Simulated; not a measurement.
# Pb18La6, r2SCAN: a self-consistent calculation at fixed positions

Program: an electronic-structure code (development build), plane waves with its own PAW datasets. The cell is a slab in vacuum. It was generated, and needn't be a real material.

## Input

Lengths are in Å, energies in eV and positions fractional. Keys for the starting density, mixing and convergence are left out.

```yaml
crystal:
  lattice:
    - [6.883673, 0.0, 0.0]
    - [3.344592, -5.883761, 0.0]
    - [0.0, 0.0, 28.053594]
  atoms:
    - { symbol: Pb, position: [0.840611, 0.318072, 0.051832] }
    - { symbol: Pb, position: [0.496794, 0.949414, 0.156773] }
    - { symbol: Pb, position: [0.168174, 0.584646, 0.249922] }
    - { symbol: Pb, position: [0.890119, 0.180268, 0.362813] }
    - { symbol: Pb, position: [0.557653, 0.802659, 0.458933] }
    - { symbol: Pb, position: [0.218201, 0.453301, 0.565348] }
    - { symbol: Pb, position: [0.34774, 0.796524, 0.0494] }
    - { symbol: Pb, position: [0.015601, 0.434005, 0.155486] }
    - { symbol: Pb, position: [0.687499, 0.080674, 0.256705] }
    - { symbol: Pb, position: [0.369248, 0.708245, 0.357518] }
    - { symbol: Pb, position: [0.043843, 0.333745, 0.460265] }
    - { symbol: Pb, position: [0.685009, 0.972597, 0.563478] }
    - { symbol: Pb, position: [0.325314, 0.324465, 0.051933] }
    - { symbol: Pb, position: [0.9916, 0.956035, 0.155806] }
    - { symbol: Pb, position: [0.717684, 0.541186, 0.258828] }
    - { symbol: Pb, position: [0.376767, 0.170607, 0.357771] }
    - { symbol: Pb, position: [0.033579, 0.826062, 0.456119] }
    - { symbol: Pb, position: [0.741399, 0.463722, 0.567482] }
    - { symbol: La, position: [0.821457, 0.84275, 0.048885] }
    - { symbol: La, position: [0.516449, 0.443783, 0.149217] }
    - { symbol: La, position: [0.203153, 0.055133, 0.255838] }
    - { symbol: La, position: [0.87595, 0.670722, 0.358198] }
    - { symbol: La, position: [0.537125, 0.363725, 0.464598] }
    - { symbol: La, position: [0.226735, 0.931598, 0.55922] }
kpoints:
  mp_grid: { grid: [3, 3, 1], shift: [0.5, 0.0, 0.0] }
magnetization:
  spin_polarized: false
scf:
  occupations: { method: fermi_dirac }
  lower_state_search: "off"
hamiltonian:
  pseudopotentials: { kind: paw }
  xc: r2scan
basis:
  ecutwfc: 500
```

## Result

- Free energy: -252172.4064 eV per cell, -10507.1836 eV per atom (its zero depends on the PAW datasets)
- Energy extrapolated to zero smearing: -252172.1535 eV per cell
- Valence electrons: 318
- k-points at the start of the run: 5
- Spin: not polarised

Electrons near each atom are the smooth valence density's integral over a sphere (radii in Å: Pb 1.40, La 1.40). The spheres may overlap, only waves up to 11 Å⁻¹ are summed, and the values aren't ionic charges.

| Atom | Electrons |
|---|---|
| Pb 1 | 12.05 |
| Pb 2 | 12.08 |
| Pb 3 | 12.08 |
| Pb 4 | 12.09 |
| Pb 5 | 12.12 |
| Pb 6 | 12.05 |
| Pb 7 | 12.03 |
| Pb 8 | 12.08 |
| Pb 9 | 12.07 |
| Pb 10 | 12.09 |
| Pb 11 | 12.08 |
| Pb 12 | 12.03 |
| Pb 13 | 12.05 |
| Pb 14 | 12.09 |
| Pb 15 | 12.11 |
| Pb 16 | 12.09 |
| Pb 17 | 12.10 |
| Pb 18 | 12.04 |
| La 19 | 8.16 |
| La 20 | 8.22 |
| La 21 | 8.23 |
| La 22 | 8.23 |
| La 23 | 8.22 |
| La 24 | 8.17 |

Long-wave Fourier components of the smooth valence density, as its integral over the cell times exp(-iG·r), in electrons:

| h k l | d, Å | Re | Im |
|---|---|---|---|
| 0 0 1 | 28.054 | -54.6 | -145 |
| 0 0 2 | 14.027 | 41.4 | -36.5 |
| 0 0 3 | 9.351 | -23.9 | -13.1 |
| 0 0 4 | 7.013 | 5.12 | -43.3 |
| 1 0 0 | 5.984 | 2.95 | 1.25 |
| 1 1 0 | 5.899 | -4.34 | -6.87 |
| 0 1 0 | 5.884 | -4.07 | -1.34 |
| 1 0 1 | 5.853 | -2.51 | -8.82 |
| 1 0 -1 | 5.853 | -0.39 | -0.20 |
| 1 1 1 | 5.773 | 1.23 | 0.28 |
| 1 1 -1 | 5.773 | 9.20 | 2.28 |
| 0 1 1 | 5.758 | 1.87 | -9.68 |
| 0 1 -1 | 5.758 | 3.15 | -2.04 |
| 0 0 5 | 5.611 | 15.9 | -3.82 |

This state isn't known to be the ground state.
